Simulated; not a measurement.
# K3Br3, r2SCAN: a self-consistent calculation at fixed positions

Program: an electronic-structure code (development build), plane waves with its own PAW datasets. The cell is strained, with displaced atoms. It was generated, and needn't be a real material.

## Input

Lengths are in Å, energies in eV and positions fractional. Keys for the starting density, mixing and convergence are left out.

```yaml
crystal:
  lattice:
    - [2.369559, 4.037436, -0.018701]
    - [-4.681236, -0.03343, 0.056093]
    - [-0.154139, 0.029653, 12.55064]
  atoms:
    - { symbol: K, position: [0.98839, 0.96074, 0.43727] }
    - { symbol: K, position: [0.948488, 0.983783, 0.768278] }
    - { symbol: K, position: [0.002517, 0.008472, 0.085396] }
    - { symbol: Br, position: [0.642304, 0.263267, 0.606923] }
    - { symbol: Br, position: [0.709721, 0.297973, 0.936411] }
    - { symbol: Br, position: [0.643213, 0.313581, 0.262734] }
kpoints:
  mp_grid: { grid: [5, 5, 2], shift: [0.0, 0.5, 0.0] }
magnetization:
  spin_polarized: false
scf:
  occupations: { method: fermi_dirac, width: 0.0217 }
  lower_state_search: "off"
hamiltonian:
  pseudopotentials: { kind: paw }
  xc: r2scan
basis:
  ecutwfc: 500
```

## Result

- Free energy: -13017.3792 eV per cell, -2169.5632 eV per atom (its zero depends on the PAW datasets)
- Energy extrapolated to zero smearing: -13017.3792 eV per cell
- Valence electrons: 48
- k-points at the start of the run: 26
- Spin: not polarised

Electrons near each atom are the smooth valence density's integral over a sphere (radii in Å: K 1.40, Br 1.40). The spheres may overlap, only waves up to 11 Å⁻¹ are summed, and the values aren't ionic charges.

| Atom | Electrons |
|---|---|
| K 1 | 7.80 |
| K 2 | 7.82 |
| K 3 | 7.82 |
| Br 4 | 6.11 |
| Br 5 | 6.13 |
| Br 6 | 6.10 |

Long-wave Fourier components of the smooth valence density, as its integral over the cell times exp(-iG·r), in electrons:

| h k l | d, Å | Re | Im |
|---|---|---|---|
| 0 0 1 | 12.548 | 0.83 | 0.90 |
| 0 0 2 | 6.274 | 1.13 | -0.16 |
| 0 0 3 | 4.183 | -0.01 | -5.18 |
| 1 -1 0 | 4.070 | 9.31 | -8.91 |
| 1 0 0 | 4.020 | 11.7 | 13.6 |
| 0 1 0 | 4.019 | 15.1 | -11.0 |
| 1 -1 -1 | 3.893 | 2.26 | 2.69 |
| 0 1 1 | 3.854 | -0.17 | -0.11 |
| 1 -1 1 | 3.851 | -3.02 | 1.04 |
| 1 0 1 | 3.834 | -0.55 | 1.51 |
| 1 0 -1 | 3.823 | 3.75 | -0.20 |
| 0 1 -1 | 3.802 | -0.38 | -3.24 |
| 1 -1 -2 | 3.444 | 0.18 | -0.84 |
| 0 1 2 | 3.421 | -0.20 | -0.18 |

This state isn't known to be the ground state.
